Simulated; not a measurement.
# DyGe2, ωPBEh: a self-consistent calculation at fixed positions

Program: an electronic-structure code (development build), plane waves with its own PAW datasets. The cell is a known structure type with other elements put in, at an estimated volume. It was generated, and needn't be a real material.

## Input

Lengths are in Å, energies in eV and positions fractional. Keys for the starting density, mixing and convergence are left out.

```yaml
crystal:
  lattice:
    - [1.93404942, 3.34986969, 0.0]
    - [-1.93404942, 3.34986969, 0.0]
    - [0.0, 0.0, 4.51748768]
  atoms:
    - { symbol: Dy, position: [0.0, 0.0, 0.0], spin: 5.0 }
    - { symbol: Ge, position: [0.3333, 0.3334, 0.5], spin: 0.0 }
    - { symbol: Ge, position: [0.6666, 0.6667, 0.5], spin: 0.0 }
kpoints:
  mp_grid: { grid: [3, 3, 2], shift: [0, 0, 0] }
magnetization:
  spin_polarized: true
scf:
  occupations: { method: fermi_dirac }
hamiltonian:
  pseudopotentials: { kind: paw }
  xc: wpbeh
basis:
  ecutwfc: 420
```

## Result

The hybrid ran on the mesh above. Its free energy and density were then corrected to a 5×5×4 mesh, by adding the change that a PBE run showed between the two meshes.

- Free energy: -19190.7309 eV per cell, -6396.9103 eV per atom (its zero depends on the PAW datasets)
- Valence electrons: 48
- k-points at the start of the run: 8
- Spin: collinear
- Total spin moment of the cell: about 5.3 μB

Electrons near each atom are the smooth valence density's integral over a sphere (radii in Å: Dy 1.40, Ge 1.40). The spheres may overlap, only waves up to 11 Å⁻¹ are summed, and the values aren't ionic charges. The spin moments are the program's own, from other spheres that don't overlap.

| Atom | Electrons | Spin moment, μB |
|---|---|---|
| Dy 1 | 17.77 | 5.05 |
| Ge 2 | 13.57 | 0.00 |
| Ge 3 | 13.57 | 0.00 |

Long-wave Fourier components of the smooth valence density, as its integral over the cell times exp(-iG·r), in electrons:

| h k l | d, Å | Re | Im |
|---|---|---|---|
| 0 0 1 | 4.518 | -7.63 | 0.00 |
| 0 1 0 | 3.350 | 3.11 | 0.00 |
| 1 0 0 | 3.350 | 3.11 | 0.00 |
| 1 1 0 | 3.350 | 3.12 | 0.00 |
| 0 1 1 | 2.691 | 20.5 | 0.00 |
| 0 1 -1 | 2.691 | 20.5 | 0.00 |
| 1 0 1 | 2.691 | 20.5 | 0.00 |
| 1 0 -1 | 2.691 | 20.5 | 0.00 |
| 1 1 1 | 2.691 | 20.5 | 0.00 |
| 1 1 -1 | 2.691 | 20.5 | 0.00 |
| 0 0 2 | 2.259 | 25.7 | 0.00 |
| 1 -1 0 | 1.934 | 22.4 | 0.01 |
| 2 1 0 | 1.934 | 22.3 | 0.00 |
| 1 2 0 | 1.934 | 22.3 | 0.00 |

This state isn't known to be the ground state. A hybrid can settle in a wrong state on a partly filled d or f shell, so these values are doubtful.
